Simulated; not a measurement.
# La2Pd6, PBE: a self-consistent calculation at fixed positions

Program: an electronic-structure code (development build), plane waves with its own PAW datasets. The cell is a known structure type with other elements put in, at an estimated volume. It was generated, and needn't be a real material.

## Input

Lengths are in Å, energies in eV and positions fractional. Keys for the starting density, mixing and convergence are left out.

```yaml
crystal:
  lattice:
    - [3.058127, 5.296826, 0.0]
    - [-3.058127, 5.296826, 0.0]
    - [0.0, 0.0, 4.876412]
  atoms:
    - { symbol: La, position: [0.3333, 0.3334, 0.25] }
    - { symbol: La, position: [0.6666, 0.6667, 0.75] }
    - { symbol: Pd, position: [0.833, 0.833, 0.25] }
    - { symbol: Pd, position: [0.167, 0.666, 0.75] }
    - { symbol: Pd, position: [0.334, 0.833, 0.25] }
    - { symbol: Pd, position: [0.167, 0.167, 0.75] }
    - { symbol: Pd, position: [0.833, 0.334, 0.25] }
    - { symbol: Pd, position: [0.666, 0.167, 0.75] }
kpoints:
  mp_grid: { grid: [4, 4, 4], shift: [0.0, 0.0, 0.5] }
magnetization:
  spin_polarized: false
scf:
  occupations: { method: fermi_dirac, width: 0.031 }
  lower_state_search: "off"
hamiltonian:
  pseudopotentials: { kind: paw }
  xc: pbe
basis:
  ecutwfc: 420
```

## Result

- Free energy: -54343.0579 eV per cell, -6792.8822 eV per atom (its zero depends on the PAW datasets)
- Energy extrapolated to zero smearing: -54343.0494 eV per cell
- Valence electrons: 130
- k-points at the start of the run: 14
- Spin: not polarised

Electrons near each atom are the smooth valence density's integral over a sphere (radii in Å: La 1.40, Pd 1.40). The spheres may overlap, only waves up to 11 Å⁻¹ are summed, and the values aren't ionic charges.

| Atom | Electrons |
|---|---|
| La 1 | 8.33 |
| La 2 | 8.33 |
| Pd 3 | 17.21 |
| Pd 4 | 17.21 |
| Pd 5 | 17.21 |
| Pd 6 | 17.21 |
| Pd 7 | 17.21 |
| Pd 8 | 17.21 |

Long-wave Fourier components of the smooth valence density, as the integral over the cell of the density times exp(-iG·r), in electrons:

| h k l | d, Å | Re | Im |
|---|---|---|---|
| 0 1 0 | 5.297 | 7.65 | 0.00 |
| 1 0 0 | 5.297 | 7.65 | 0.00 |
| 1 1 0 | 5.297 | 7.65 | 0.00 |
| 0 1 1 | 3.588 | 13.9 | 0.00 |
| 0 1 -1 | 3.588 | -13.9 | 0.00 |
| 1 0 1 | 3.588 | 13.9 | 0.00 |
| 1 0 -1 | 3.588 | -13.9 | 0.00 |
| 1 1 1 | 3.588 | -13.9 | 0.00 |
| 1 1 -1 | 3.588 | 13.9 | 0.00 |
| 1 -1 0 | 3.058 | -15.3 | 0.01 |
| 1 2 0 | 3.058 | -15.3 | 0.00 |
| 2 1 0 | 3.058 | -15.3 | 0.00 |
| 0 2 0 | 2.648 | -34.4 | 0.00 |
| 2 0 0 | 2.648 | -34.4 | 0.00 |

This state isn't known to be the ground state.
